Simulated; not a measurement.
# Li3GdZn2, a composed functional: a self-consistent calculation at fixed positions

Program: an electronic-structure code (development build), plane waves with its own PAW datasets. The cell is a known structure type with other elements put in, at an estimated volume. It was generated, and needn't be a real material.

## Input

Lengths are in Å, energies in eV and positions fractional. Keys for the starting density, mixing and convergence are left out.

```yaml
crystal:
  lattice:
    - [4.201036, 0.0, 0.0]
    - [-2.100518, 3.638206, 0.0]
    - [0.0, 0.0, 6.665193]
  atoms:
    - { symbol: Li, position: [0.3333, 0.6667, 0.643] }
    - { symbol: Li, position: [0.6667, 0.3333, 0.357] }
    - { symbol: Li, position: [0.0, 0.0, 0.5] }
    - { symbol: Gd, position: [0.0, 0.0, 0.0] }
    - { symbol: Zn, position: [0.3333, 0.6667, 0.24612] }
    - { symbol: Zn, position: [0.6667, 0.3333, 0.75388] }
kpoints:
  mp_grid: { grid: [5, 5, 3], shift: [0.0, 0.0, 0.0] }
magnetization:
  spin_polarized: false
scf:
  occupations: { method: fermi_dirac }
  lower_state_search: "off"
hamiltonian:
  pseudopotentials: { kind: paw }
  xc: { exchange: slater, correlation: lda }
basis:
  ecutwfc: 420
```

## Result

- Free energy: -16218.0814 eV per cell, -2703.0136 eV per atom (its zero depends on the PAW datasets)
- Energy extrapolated to zero smearing: -16217.6092 eV per cell
- Valence electrons: 51
- k-points at the start of the run: 24
- Spin: not polarised

Electrons near each atom are the smooth valence density's integral over a sphere (radii in Å: Li 1.40, Gd 1.40, Zn 1.40). The spheres may overlap, only waves up to 11 Å⁻¹ are summed, and the values aren't ionic charges.

| Atom | Electrons |
|---|---|
| Li 1 | 2.97 |
| Li 2 | 2.97 |
| Li 3 | 2.77 |
| Gd 4 | 15.85 |
| Zn 5 | 11.35 |
| Zn 6 | 11.35 |

Long-wave Fourier components of the smooth valence density, as its integral over the cell times exp(-iG·r), in electrons:

| h k l | d, Å | Re | Im |
|---|---|---|---|
| 0 0 1 | 6.665 | 10.4 | 0.00 |
| 1 0 0 | 3.638 | 2.82 | 0.00 |
| 0 1 0 | 3.638 | 2.82 | 0.00 |
| 1 -1 0 | 3.638 | 2.81 | 0.00 |
| 0 0 2 | 3.333 | -5.32 | 0.00 |
| 0 1 1 | 3.193 | 22.6 | 0.00 |
| 0 1 -1 | 3.193 | -2.36 | 0.00 |
| 1 0 1 | 3.193 | -2.36 | 0.00 |
| 1 0 -1 | 3.193 | 22.6 | 0.00 |
| 1 -1 1 | 3.193 | 22.6 | 0.00 |
| 1 -1 -1 | 3.193 | -2.36 | 0.00 |
| 0 1 2 | 2.458 | 21.5 | 0.00 |
| 0 1 -2 | 2.458 | 14.7 | 0.00 |
| 1 0 2 | 2.458 | 14.7 | 0.00 |

This state isn't known to be the ground state.
